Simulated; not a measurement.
# MnS2Sr, a composed functional: a self-consistent calculation at fixed positions

Program: an electronic-structure code (development build), plane waves with its own PAW datasets. The cell is a known structure type with other elements put in, at an estimated volume. It was generated, and needn't be a real material.

## Input

Lengths are in Å, energies in eV and positions fractional. Keys for the starting density, mixing and convergence are left out.

```yaml
crystal:
  lattice:
    - [3.73138348, 0.0, 0.0]
    - [-1.86569174, 3.23147542, 0.0]
    - [0.0, 0.0, 6.23984943]
  atoms:
    - { symbol: Mn, position: [0.0, 0.0, 0.0], spin: 4.5 }
    - { symbol: S, position: [0.3333, 0.6667, 0.25] }
    - { symbol: S, position: [0.6667, 0.3333, 0.75] }
    - { symbol: Sr, position: [0.0, 0.0, 0.5] }
kpoints:
  mp_grid: { grid: [3, 3, 2], shift: [0, 0, 0] }
magnetization:
  spin_polarized: true
scf:
  occupations: { method: fermi_dirac }
hamiltonian:
  pseudopotentials: { kind: paw }
  xc: { preset: r2scan0, exx: 0.334 }
basis:
  ecutwfc: 500
```

## Result

The hybrid ran on the mesh above. Its free energy and density were then corrected to a 6×6×3 mesh, by adding the change that an r2SCAN run showed between the two meshes.

- Free energy: -9274.1067 eV per cell, -2318.5267 eV per atom (its zero depends on the PAW datasets)
- Valence electrons: 37
- k-points at the start of the run: 8
- Spin: collinear
- Total spin moment of the cell: about 5.0 μB

Electrons near each atom are the smooth valence density's integral over a sphere (radii in Å: Mn 1.40, S 1.32, Sr 1.40). The spheres may overlap, only waves up to 11 Å⁻¹ are summed, and the values aren't ionic charges. The spin moments are the program's own, from other spheres that don't overlap.

| Atom | Electrons | Spin moment, μB |
|---|---|---|
| Mn 1 | 13.81 | 4.58 |
| S 2 | 5.59 | 0.06 |
| S 3 | 5.59 | 0.06 |
| Sr 4 | 8.41 | 0.02 |

Long-wave Fourier components of the smooth valence density, as its integral over the cell times exp(-iG·r), in electrons:

| h k l | d, Å | Re | Im |
|---|---|---|---|
| 0 0 1 | 6.240 | 5.39 | 0.00 |
| 1 0 0 | 3.232 | 12.7 | 0.00 |
| 0 1 0 | 3.232 | 12.7 | 0.00 |
| 1 -1 0 | 3.232 | 12.7 | 0.00 |
| 0 0 2 | 3.120 | 9.55 | 0.00 |
| 1 0 1 | 2.869 | 1.25 | 0.00 |
| 1 0 -1 | 2.869 | 9.95 | 0.00 |
| 0 1 1 | 2.869 | 9.95 | 0.00 |
| 0 1 -1 | 2.869 | 1.25 | 0.00 |
| 1 -1 1 | 2.869 | 9.95 | 0.00 |
| 1 -1 -1 | 2.869 | 1.26 | 0.00 |
| 1 0 2 | 2.244 | 12.9 | 0.00 |
| 1 0 -2 | 2.244 | 12.7 | 0.00 |
| 0 1 2 | 2.244 | 12.7 | 0.00 |

This state isn't known to be the ground state.
